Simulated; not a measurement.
# NOSH3, a composed functional: a self-consistent calculation at fixed positions

Program: an electronic-structure code (development build), plane waves with its own PAW datasets. The system is an isolated atom, molecule or cluster in a periodic box.

## Input

Lengths are in Å, energies in eV and positions fractional. Keys for the starting density, mixing and convergence are left out.

```yaml
crystal:
  lattice:
    - [10.007273, 0.0, 0.0]
    - [0.0, 9.372169, 0.0]
    - [0.0, 0.0, 11.948374]
  atoms:
    - { symbol: "N", position: [0.503823865, 0.433044657, 0.394085869] }
    - { symbol: O, position: [0.510211452, 0.522794415, 0.487975753] }
    - { symbol: S, position: [0.405561808, 0.466688476, 0.583104962] }
    - { symbol: H, position: [0.43662863, 0.496771481, 0.339675323] }
    - { symbol: H, position: [0.594438192, 0.433556858, 0.365332903] }
    - { symbol: H, position: [0.415577418, 0.566955343, 0.660324677] }
kpoints:
  mp_grid: { grid: [1, 1, 1], shift: [0, 0, 0] }
magnetization:
  spin_polarized: false
scf:
  occupations: { method: fermi_dirac, width: 0.0495 }
hamiltonian:
  pseudopotentials: { kind: paw }
  xc:
    exchange: hjs_pbesol
    correlation: pbesol
    exx: { coeff: 0.34, omega: 0.287 }
basis:
  ecutwfc: 420
```

## Result

- Free energy: -1880.3938 eV per cell, -313.3990 eV per atom (its zero depends on the PAW datasets)
- Valence electrons: 20
- k-points at the start of the run: 1
- Spin: not polarised

Electrons near each atom are the smooth valence density's integral over a sphere (radii in Å: N 1.02, O 0.95, S 1.32, H 0.66). The spheres may overlap, only waves up to 11 Å⁻¹ are summed, and the values aren't ionic charges.

| Atom | Electrons |
|---|---|
| N 1 | 5.47 |
| O 2 | 5.95 |
| S 3 | 5.99 |
| H 4 | 0.82 |
| H 5 | 1.06 |
| H 6 | 0.79 |

Long-wave Fourier components of the smooth valence density, as its integral over the cell times exp(-iG·r), in electrons:

| h k l | d, Å | Re | Im |
|---|---|---|---|
| 0 0 1 | 11.948 | -16.4 | -1.24 |
| 1 0 0 | 10.007 | -17.7 | -2.96 |
| 0 1 0 | 9.372 | -18.0 | -2.39 |
| 1 0 1 | 7.672 | 16.6 | 3.98 |
| 1 0 -1 | 7.672 | 12.6 | 0.54 |
| 0 1 1 | 7.374 | 13.8 | 2.82 |
| 0 1 -1 | 7.374 | 16.0 | 0.63 |
| 1 1 0 | 6.841 | 15.7 | 4.71 |
| 1 -1 0 | 6.841 | 16.3 | 0.54 |
| 0 0 2 | 5.974 | 8.39 | 1.80 |
| 1 1 1 | 5.937 | -13.5 | -5.24 |
| 1 1 -1 | 5.937 | -12.3 | -1.71 |
| 1 -1 1 | 5.937 | -16.4 | -1.79 |
| 1 -1 -1 | 5.937 | -10.7 | 0.75 |

This state isn't known to be the ground state.
